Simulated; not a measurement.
# Ni3Se2Pb2, r2SCAN with spin-orbit coupling: a self-consistent calculation at fixed positions

Program: an electronic-structure code (development build), plane waves with its own PAW datasets. The cell is strained, with displaced atoms. It was generated, and needn't be a real material.

## Input

Lengths are in Å, energies in eV and positions fractional. Keys for the starting density, mixing and convergence are left out.

```yaml
crystal:
  lattice:
    - [2.840677, 4.929014, 0.001325]
    - [-2.849609, 4.934171, 0.002617]
    - [0.001882, -3.285799, 4.81403]
  atoms:
    - { symbol: Ni, position: [0.028794, 0.976781, 0.468111] }
    - { symbol: Ni, position: [0.491095, 0.010037, 0.512273] }
    - { symbol: Ni, position: [0.024377, 0.499561, 0.51637] }
    - { symbol: Se, position: [0.3374, 0.241178, 0.841865] }
    - { symbol: Se, position: [0.718835, 0.753472, 0.20569] }
    - { symbol: Pb, position: [0.532143, 0.466, 0.500732] }
    - { symbol: Pb, position: [0.996355, 0.960268, 0.968518] }
kpoints:
  mp_grid: { grid: [4, 4, 4], shift: [0.5, 0.0, 0.5] }
magnetization:
  noncollinear: true
  spin_orbit: true
scf:
  occupations: { method: gaussian, width: 0.0189 }
hamiltonian:
  pseudopotentials: { kind: paw_fr }
  xc: r2scan
basis:
  ecutwfc: 500
```

## Result

- Free energy: -52256.9168 eV per cell, -7465.2738 eV per atom (its zero depends on the PAW datasets)
- Energy extrapolated to zero smearing: -52256.9166 eV per cell
- Valence electrons: 114
- k-points at the start of the run: 32
- Spin: spinor wavefunctions, with every site's spin moment under 0.01 μB

Electrons near each atom are the smooth valence density's integral over a sphere (radii in Å: Ni 1.38, Se 1.40, Pb 1.40). The spheres may overlap, only waves up to 11 Å⁻¹ are summed, and the values aren't ionic charges.

| Atom | Electrons |
|---|---|
| Ni 1 | 17.79 |
| Ni 2 | 18.23 |
| Ni 3 | 17.67 |
| Se 4 | 15.41 |
| Se 5 | 15.39 |
| Pb 6 | 12.00 |
| Pb 7 | 12.01 |

Long-wave Fourier components of the smooth valence density, as its integral over the cell times exp(-iG·r), in electrons:

| h k l | d, Å | Re | Im |
|---|---|---|---|
| 0 0 1 | 4.815 | -36.7 | 0.13 |
| 0 1 0 | 4.669 | 16.6 | 1.67 |
| 1 1 -1 | 4.666 | 13.7 | 4.69 |
| 1 0 0 | 4.662 | 6.09 | -2.13 |
| 1 1 0 | 4.074 | -20.1 | 8.42 |
| 0 1 -1 | 4.072 | -18.9 | 1.06 |
| 1 0 -1 | 4.069 | -20.9 | 5.66 |
| 0 1 1 | 2.915 | 20.6 | -2.05 |
| 1 1 -2 | 2.913 | 18.2 | -6.62 |
| 1 0 1 | 2.912 | 15.3 | -1.88 |
| 1 2 -1 | 2.849 | 21.2 | 5.87 |
| 1 -1 0 | 2.845 | 18.4 | -11.9 |
| 2 1 -1 | 2.845 | 21.4 | -3.30 |
| 1 1 1 | 2.494 | -1.26 | 0.41 |

This state isn't known to be the ground state.
